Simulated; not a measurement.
# Os4Lu2Si4, r2SCAN: a self-consistent calculation at fixed positions

Program: an electronic-structure code (development build), plane waves with its own PAW datasets. The cell is a slab in vacuum. It was generated, and needn't be a real material.

## Input

Lengths are in Å, energies in eV and positions fractional. Keys for the starting density, mixing and convergence are left out.

```yaml
crystal:
  lattice:
    - [8.186161, 0.0, 0.0]
    - [0.903733, -3.955859, 0.0]
    - [0.0, 0.0, 20.71224785]
  atoms:
    - { symbol: Os, position: [0.828895, 0.057001, 0.48186086] }
    - { symbol: Os, position: [0.239271, 0.854369, 0.5896148] }
    - { symbol: Os, position: [0.592163, 0.686237, 0.4103852] }
    - { symbol: Os, position: [0.031479, 0.461366, 0.53606526] }
    - { symbol: Lu, position: [0.197199, 0.897184, 0.43324725] }
    - { symbol: Lu, position: [0.637718, 0.666175, 0.56194572] }
    - { symbol: Si, position: [0.523148, 0.258096, 0.44641791] }
    - { symbol: Si, position: [0.944459, 0.062071, 0.57224106] }
    - { symbol: Si, position: [0.915136, 0.520993, 0.42934259] }
    - { symbol: Si, position: [0.316032, 0.29395, 0.55988317] }
kpoints:
  mp_grid: { grid: [3, 5, 1], shift: [0.0, 0.0, 0.0] }
magnetization:
  spin_polarized: false
scf:
  occupations: { method: gaussian, width: 0.0719 }
  lower_state_search: "off"
hamiltonian:
  pseudopotentials: { kind: paw }
  xc: r2scan
efield:
  axis: 3
  dipole_correction: true
  amplitude: 0.096
basis:
  ecutwfc: 500
```

## Result

- Free energy: -77629.3029 eV per cell, -7762.9303 eV per atom (its zero depends on the PAW datasets)
- Energy extrapolated to zero smearing: -77629.2942 eV per cell
- Valence electrons: 130
- k-points at the start of the run: 8
- Spin: not polarised

Electrons near each atom are the smooth valence density's integral over a sphere (radii in Å: Os 1.40, Lu 1.40, Si 1.40). The spheres may overlap, only waves up to 11 Å⁻¹ are summed, and the values aren't ionic charges.

| Atom | Electrons |
|---|---|
| Os 1 | 15.32 |
| Os 2 | 15.15 |
| Os 3 | 15.01 |
| Os 4 | 15.44 |
| Lu 5 | 22.66 |
| Lu 6 | 22.69 |
| Si 7 | 4.08 |
| Si 8 | 4.88 |
| Si 9 | 3.77 |
| Si 10 | 4.26 |

Long-wave Fourier components of the smooth valence density, as its integral over the cell times exp(-iG·r), in electrons:

| h k l | d, Å | Re | Im |
|---|---|---|---|
| 0 0 1 | 20.712 | -118 | 1.22 |
| 0 0 2 | 10.356 | 84.6 | -2.46 |
| 1 0 0 | 7.981 | 3.94 | -0.66 |
| 1 0 1 | 7.447 | -5.15 | 0.66 |
| 1 0 -1 | 7.447 | -5.52 | -2.34 |
| 0 0 3 | 6.904 | -41.8 | 3.67 |
| 1 0 2 | 6.321 | 10.4 | 3.10 |
| 1 0 -2 | 6.321 | 7.36 | 6.36 |
| 1 0 3 | 5.221 | -18.6 | -9.58 |
| 1 0 -3 | 5.221 | -7.40 | -9.39 |
| 0 0 4 | 5.178 | 1.39 | -4.77 |
| 1 0 4 | 4.344 | 26.8 | 16.4 |
| 1 0 -4 | 4.344 | 5.25 | 10.4 |
| 0 0 5 | 4.142 | 27.8 | 5.61 |

This state isn't known to be the ground state.
